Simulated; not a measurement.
# Ge2ZrTeO6, a composed functional: a self-consistent calculation at fixed positions

Program: an electronic-structure code (development build), plane waves with its own PAW datasets. The cell is a known structure type with other elements put in, at an estimated volume. It was generated, and needn't be a real material.

## Input

Lengths are in Å, energies in eV and positions fractional. Keys for the starting density, mixing and convergence are left out.

```yaml
crystal:
  lattice:
    - [5.399445, 0.0, 0.0]
    - [-2.699722, 4.676063, 0.0]
    - [-2.699722, 1.558688, 4.818649]
  atoms:
    - { symbol: Ge, position: [0.29, 0.71, 0.87] }
    - { symbol: Ge, position: [0.76, 0.24, 0.28] }
    - { symbol: Zr, position: [0.993, 0.007, 0.979] }
    - { symbol: Te, position: [0.5, 0.5, 0.5] }
    - { symbol: O, position: [0.126, 0.278, 0.231] }
    - { symbol: O, position: [0.722, 0.617, 0.231] }
    - { symbol: O, position: [0.383, 0.874, 0.231] }
    - { symbol: O, position: [0.228, 0.386, 0.728] }
    - { symbol: O, position: [0.614, 0.114, 0.728] }
    - { symbol: O, position: [0.886, 0.772, 0.728] }
kpoints:
  mp_grid: { grid: [4, 4, 4], shift: [0.0, 0.0, 0.5] }
magnetization:
  spin_polarized: false
scf:
  occupations: { method: fermi_dirac }
  lower_state_search: "off"
hamiltonian:
  pseudopotentials: { kind: paw }
  xc:
    exchange: { pbe: { weight: 1.0, kappa: 0.577, mu: 0.171 } }
    correlation: { pbe: { weight: 1.0, beta: 0.056 } }
basis:
  ecutwfc: 420
```

## Result

- Free energy: -23012.2763 eV per cell, -2301.2276 eV per atom (its zero depends on the PAW datasets)
- Energy extrapolated to zero smearing: -23012.2756 eV per cell
- Valence electrons: 92
- k-points at the start of the run: 12
- Spin: not polarised

Electrons near each atom are the smooth valence density's integral over a sphere (radii in Å: Ge 1.40, Zr 1.40, Te 1.40, O 0.95). The spheres may overlap, only waves up to 11 Å⁻¹ are summed, and the values aren't ionic charges.

| Atom | Electrons |
|---|---|
| Ge 1 | 13.01 |
| Ge 2 | 13.00 |
| Zr 3 | 10.44 |
| Te 4 | 14.45 |
| O 5 | 5.74 |
| O 6 | 5.74 |
| O 7 | 5.74 |
| O 8 | 5.75 |
| O 9 | 5.75 |
| O 10 | 5.75 |

Long-wave Fourier components of the smooth valence density, as its integral over the cell times exp(-iG·r), in electrons:

| h k l | d, Å | Re | Im |
|---|---|---|---|
| 0 0 1 | 4.819 | 1.71 | -1.80 |
| 0 1 0 | 4.449 | -6.19 | -0.29 |
| 1 0 0 | 4.449 | -6.19 | 0.29 |
| 1 -1 -1 | 4.449 | -6.19 | -0.29 |
| 0 1 1 | 3.926 | 1.72 | 9.56 |
| 1 0 -1 | 3.926 | 1.72 | -9.56 |
| 1 -1 0 | 3.926 | 1.72 | 9.56 |
| 0 1 -1 | 2.860 | 25.0 | 8.18 |
| 1 0 1 | 2.860 | 25.0 | -8.18 |
| 1 -1 -2 | 2.860 | 25.0 | 8.18 |
| 1 1 0 | 2.700 | 19.9 | 0.29 |
| 1 -2 -1 | 2.700 | 19.9 | 0.29 |
| 2 -1 -1 | 2.700 | 19.9 | -0.29 |
| 0 1 2 | 2.459 | -8.42 | 6.30 |

This state isn't known to be the ground state.
